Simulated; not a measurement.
# Cd4Sb3Sc, PBE: a self-consistent calculation at fixed positions

Program: an electronic-structure code (development build), plane waves with its own PAW datasets. The cell is a known structure type with other elements put in, then strained and with its atoms displaced. It was generated, and needn't be a real material.

## Input

Lengths are in Å, energies in eV and positions fractional. Keys for the starting density, mixing and convergence are left out.

```yaml
crystal:
  lattice:
    - [2.279325, 3.93383, -0.064937]
    - [-2.202746, 3.889617, -0.014568]
    - [-0.160364, -2.730696, 12.273281]
  atoms:
    - { symbol: Cd, position: [0.10174, 0.081874, 0.268788] }
    - { symbol: Cd, position: [0.916754, 0.927667, 0.738495] }
    - { symbol: Cd, position: [0.330005, 0.307717, 0.90135] }
    - { symbol: Cd, position: [0.688052, 0.723517, 0.097997] }
    - { symbol: Sb, position: [0.222983, 0.241487, 0.687998] }
    - { symbol: Sb, position: [0.748615, 0.770207, 0.317503] }
    - { symbol: Sb, position: [0.975394, 0.003728, 0.99559] }
    - { symbol: Sc, position: [0.511588, 0.485183, 0.495462] }
kpoints:
  mp_grid: { grid: [5, 5, 2], shift: [0.0, 0.0, 0.5] }
magnetization:
  spin_polarized: false
scf:
  occupations: { method: fermi_dirac }
  lower_state_search: "off"
hamiltonian:
  pseudopotentials: { kind: paw }
  xc: pbe
basis:
  ecutwfc: 420
```

## Result

- Free energy: -54605.4086 eV per cell, -6825.6761 eV per atom (its zero depends on the PAW datasets)
- Energy extrapolated to zero smearing: -54605.3181 eV per cell
- Valence electrons: 136
- k-points at the start of the run: 25
- Spin: not polarised

Electrons near each atom are the smooth valence density's integral over a sphere (radii in Å: Cd 1.40, Sb 1.40, Sc 1.40). The spheres may overlap, only waves up to 11 Å⁻¹ are summed, and the values aren't ionic charges.

| Atom | Electrons |
|---|---|
| Cd 1 | 18.90 |
| Cd 2 | 18.90 |
| Cd 3 | 18.90 |
| Cd 4 | 18.81 |
| Sb 5 | 13.32 |
| Sb 6 | 13.33 |
| Sb 7 | 13.26 |
| Sc 8 | 9.21 |

Long-wave Fourier components of the smooth valence density, as its integral over the cell times exp(-iG·r), in electrons:

| h k l | d, Å | Re | Im |
|---|---|---|---|
| 0 0 1 | 12.243 | 20.5 | 0.45 |
| 0 0 2 | 6.121 | -18.9 | 3.51 |
| 0 0 3 | 4.081 | 24.0 | -1.52 |
| 1 1 -1 | 3.897 | 26.4 | 1.04 |
| 1 0 0 | 3.886 | 17.4 | 1.62 |
| 1 0 -1 | 3.857 | -14.6 | -0.50 |
| 0 1 0 | 3.838 | 24.4 | -1.05 |
| 1 1 0 | 3.809 | -11.2 | 2.73 |
| 0 1 -1 | 3.767 | -14.1 | 2.62 |
| 1 1 -2 | 3.624 | 25.3 | 0.99 |
| 1 0 1 | 3.568 | 21.4 | 4.05 |
| 0 1 1 | 3.567 | 28.9 | -0.16 |
| 1 0 -2 | 3.502 | -40.2 | 5.72 |
| 1 1 1 | 3.424 | -41.6 | 8.97 |

This state isn't known to be the ground state.
